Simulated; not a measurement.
# ScO6, a composed functional: a self-consistent calculation at fixed positions

Program: an electronic-structure code (development build), plane waves with its own PAW datasets. The system is an isolated atom, molecule or cluster in a periodic box.

## Input

Lengths are in Å, energies in eV and positions fractional. Keys for the starting density, mixing and convergence are left out.

```yaml
crystal:
  lattice:
    - [14.622981, 0.0, 0.0]
    - [0.0, 14.622981, 0.0]
    - [0.0, 0.0, 14.622981]
  atoms:
    - { symbol: Sc, position: [0.5, 0.5, 0.5] }
    - { symbol: O, position: [0.635611636, 0.5, 0.5] }
    - { symbol: O, position: [0.5, 0.635611636, 0.5] }
    - { symbol: O, position: [0.364388364, 0.5, 0.5] }
    - { symbol: O, position: [0.5, 0.364388364, 0.5] }
    - { symbol: O, position: [0.5, 0.5, 0.635611636] }
    - { symbol: O, position: [0.5, 0.5, 0.364388364] }
kpoints:
  mp_grid: { grid: [1, 1, 1], shift: [0.0, 0.0, 0.0] }
magnetization:
  spin_polarized: true
scf:
  occupations: { method: fermi_dirac }
hamiltonian:
  pseudopotentials: { kind: paw }
  xc: { exchange: r2scan, correlation: pbesol }
basis:
  ecutwfc: 500
```

## Result

- Free energy: -5542.3254 eV per cell, -791.7608 eV per atom (its zero depends on the PAW datasets)
- Energy extrapolated to zero smearing: -5542.3229 eV per cell
- Valence electrons: 47
- k-points at the start of the run: 1
- Spin: collinear
- Total spin moment of the cell: about 9.0 μB

Electrons near each atom are the smooth valence density's integral over a sphere (radii in Å: Sc 1.40, O 0.95). The spheres may overlap, only waves up to 11 Å⁻¹ are summed, and the values aren't ionic charges. The spin moments are the program's own, from other spheres that don't overlap.

| Atom | Electrons | Spin moment, μB |
|---|---|---|
| Sc 1 | 10.86 | -0.16 |
| O 2 | 5.26 | 1.35 |
| O 3 | 5.26 | 1.35 |
| O 4 | 5.26 | 1.35 |
| O 5 | 5.26 | 1.35 |
| O 6 | 5.26 | 1.35 |
| O 7 | 5.26 | 1.35 |

Long-wave Fourier components of the smooth valence density, as its integral over the cell times exp(-iG·r), in electrons:

| h k l | d, Å | Re | Im |
|---|---|---|---|
| 0 0 1 | 14.623 | -42.0 | 0.00 |
| 0 1 0 | 14.623 | -42.0 | 0.00 |
| 1 0 0 | 14.623 | -42.0 | 0.00 |
| 0 1 1 | 10.340 | 37.2 | 0.00 |
| 0 1 -1 | 10.340 | 37.2 | 0.00 |
| 1 0 1 | 10.340 | 37.2 | 0.00 |
| 1 0 -1 | 10.340 | 37.2 | 0.00 |
| 1 1 0 | 10.340 | 37.2 | 0.00 |
| 1 -1 0 | 10.340 | 37.2 | 0.00 |
| 1 1 1 | 8.443 | -32.6 | 0.00 |
| 1 1 -1 | 8.443 | -32.6 | 0.00 |
| 1 -1 1 | 8.443 | -32.6 | 0.00 |
| 1 -1 -1 | 8.443 | -32.6 | 0.00 |
| 0 0 2 | 7.311 | 30.8 | 0.00 |

This state isn't known to be the ground state.
